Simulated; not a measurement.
# CaAu2Ge2, a composed functional: a self-consistent calculation at fixed positions

Program: an electronic-structure code (development build), plane waves with its own PAW datasets. The cell is strained, with displaced atoms. It was generated, and needn't be a real material.

## Input

Lengths are in Å, energies in eV and positions fractional. Keys for the starting density, mixing and convergence are left out.

```yaml
crystal:
  lattice:
    - [-0.017247, 4.476628, -0.006313]
    - [4.505745, -0.017247, 0.002911]
    - [2.240887, 2.23698, -5.189343]
  atoms:
    - { symbol: Ca, position: [0.0246, 0.968363, 0.005228] }
    - { symbol: Au, position: [0.773342, 0.265596, 0.494195] }
    - { symbol: Au, position: [0.249446, 0.781826, 0.477307] }
    - { symbol: Ge, position: [0.374627, 0.39906, 0.222991] }
    - { symbol: Ge, position: [0.629908, 0.62787, 0.763416] }
kpoints:
  mp_grid: { grid: [3, 3, 2], shift: [0, 0, 0] }
magnetization:
  spin_polarized: false
scf:
  occupations: { method: fermi_dirac }
hamiltonian:
  pseudopotentials: { kind: paw }
  xc:
    exchange: pbe
    correlation: pbe
    exx: [{ coeff: 0.293, omega: 1.006 }, { coeff: 0.044 }]
basis:
  ecutwfc: 420
```

## Result

The hybrid ran on the mesh above. Its free energy and density were then corrected to a 5×4×4 mesh, by adding the change that a PBE run showed between the two meshes.

- Free energy: -36714.5154 eV per cell, -7342.9031 eV per atom (its zero depends on the PAW datasets)
- Valence electrons: 76
- k-points at the start of the run: 10
- Spin: not polarised

Electrons near each atom are the smooth valence density's integral over a sphere (radii in Å: Ca 1.40, Au 1.40, Ge 1.40). The spheres may overlap, only waves up to 11 Å⁻¹ are summed, and the values aren't ionic charges.

| Atom | Electrons |
|---|---|
| Ca 1 | 8.33 |
| Au 2 | 17.96 |
| Au 3 | 17.96 |
| Ge 4 | 13.12 |
| Ge 5 | 13.04 |

Long-wave Fourier components of the smooth valence density, as its integral over the cell times exp(-iG·r), in electrons:

| h k l | d, Å | Re | Im |
|---|---|---|---|
| 0 0 1 | 5.188 | -21.0 | -2.99 |
| 0 1 0 | 4.135 | -8.60 | 2.61 |
| 0 1 1 | 4.131 | -9.92 | 1.87 |
| 1 0 1 | 4.114 | -14.9 | -1.89 |
| 1 0 0 | 4.106 | -6.60 | -1.01 |
| 1 -1 0 | 3.188 | 0.85 | -2.54 |
| 1 1 1 | 3.163 | 1.29 | 2.17 |
| 0 1 -1 | 2.745 | 12.9 | 0.43 |
| 0 1 2 | 2.742 | 14.1 | 0.65 |
| 1 0 2 | 2.740 | 17.8 | -0.07 |
| 1 0 -1 | 2.733 | 15.9 | -1.19 |
| 1 -1 1 | 2.720 | 29.2 | 2.00 |
| 1 -1 -1 | 2.712 | 26.8 | -1.84 |
| 1 1 2 | 2.702 | 29.7 | -1.04 |

This state isn't known to be the ground state.
